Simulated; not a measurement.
# Co2O6Pb2, r2SCAN: a self-consistent calculation at fixed positions

Program: an electronic-structure code (development build), plane waves with its own PAW datasets. The cell is a known structure type with other elements put in, at an estimated volume. It was generated, and needn't be a real material.

## Input

Lengths are in Å, energies in eV and positions fractional. Keys for the starting density, mixing and convergence are left out.

```yaml
crystal:
  lattice:
    - [3.88384497, 0.0, 0.0]
    - [0.0, 3.88384497, 0.0]
    - [0.0, 0.0, 7.76768995]
  atoms:
    - { symbol: Co, position: [0.0, 0.0, 0.0], spin: 5.0 }
    - { symbol: Co, position: [0.0, 0.0, 0.5], spin: 5.0 }
    - { symbol: O, position: [0.5, 0.0, 0.0] }
    - { symbol: O, position: [0.5, 0.0, 0.5] }
    - { symbol: O, position: [0.0, 0.5, 0.0] }
    - { symbol: O, position: [0.0, 0.5, 0.5] }
    - { symbol: O, position: [0.0, 0.0, 0.25] }
    - { symbol: O, position: [0.0, 0.0, 0.75] }
    - { symbol: Pb, position: [0.5, 0.5, 0.25] }
    - { symbol: Pb, position: [0.5, 0.5, 0.75] }
kpoints:
  mp_grid: { grid: [5, 5, 3], shift: [0.0, 0.0, 0.5] }
magnetization:
  spin_polarized: true
scf:
  occupations: { method: gaussian, width: 0.0149 }
hamiltonian:
  pseudopotentials: { kind: paw }
  xc: r2scan
basis:
  ecutwfc: 500
```

## Result

- Free energy: -37510.7044 eV per cell, -3751.0704 eV per atom (its zero depends on the PAW datasets)
- Energy extrapolated to zero smearing: -37510.7043 eV per cell
- Valence electrons: 98
- k-points at the start of the run: 38 (the crystal's symmetry wasn't imposed)
- Spin: collinear
- Total spin moment of the cell: about 6.8 μB

Electrons near each atom are the smooth valence density's integral over a sphere (radii in Å: Co 1.39, O 0.95, Pb 1.40). The spheres may overlap, only waves up to 11 Å⁻¹ are summed, and the values aren't ionic charges. The spin moments are the program's own, from other spheres that don't overlap.

| Atom | Electrons | Spin moment, μB |
|---|---|---|
| Co 1 | 17.37 | 2.42 |
| Co 2 | 17.37 | 2.42 |
| O 3 | 5.64 | 0.25 |
| O 4 | 5.64 | 0.25 |
| O 5 | 5.64 | 0.25 |
| O 6 | 5.64 | 0.25 |
| O 7 | 5.64 | 0.24 |
| O 8 | 5.64 | 0.24 |
| Pb 9 | 11.74 | 0.05 |
| Pb 10 | 11.74 | 0.05 |

Long-wave Fourier components of the smooth valence density, as the integral over the cell of the density times exp(-iG·r), in electrons:

| h k l | d, Å | Re | Im |
|---|---|---|---|
| 0 0 2 | 3.884 | 19.1 | 0.00 |
| 0 1 0 | 3.884 | 19.1 | 0.00 |
| 1 0 0 | 3.884 | 19.1 | 0.00 |
| 0 1 2 | 2.746 | 28.6 | 0.00 |
| 0 1 -2 | 2.746 | 28.6 | 0.00 |
| 1 0 2 | 2.746 | 28.6 | 0.00 |
| 1 0 -2 | 2.746 | 28.6 | 0.00 |
| 1 1 0 | 2.746 | 28.6 | 0.00 |
| 1 -1 0 | 2.746 | 28.6 | 0.00 |
| 1 1 2 | 2.242 | -10.6 | 0.00 |
| 1 1 -2 | 2.242 | -10.6 | 0.00 |
| 1 -1 2 | 2.242 | -10.6 | 0.00 |
| 1 -1 -2 | 2.242 | -10.6 | 0.00 |
| 0 0 4 | 1.942 | 43.9 | 0.00 |

This state isn't known to be the ground state.
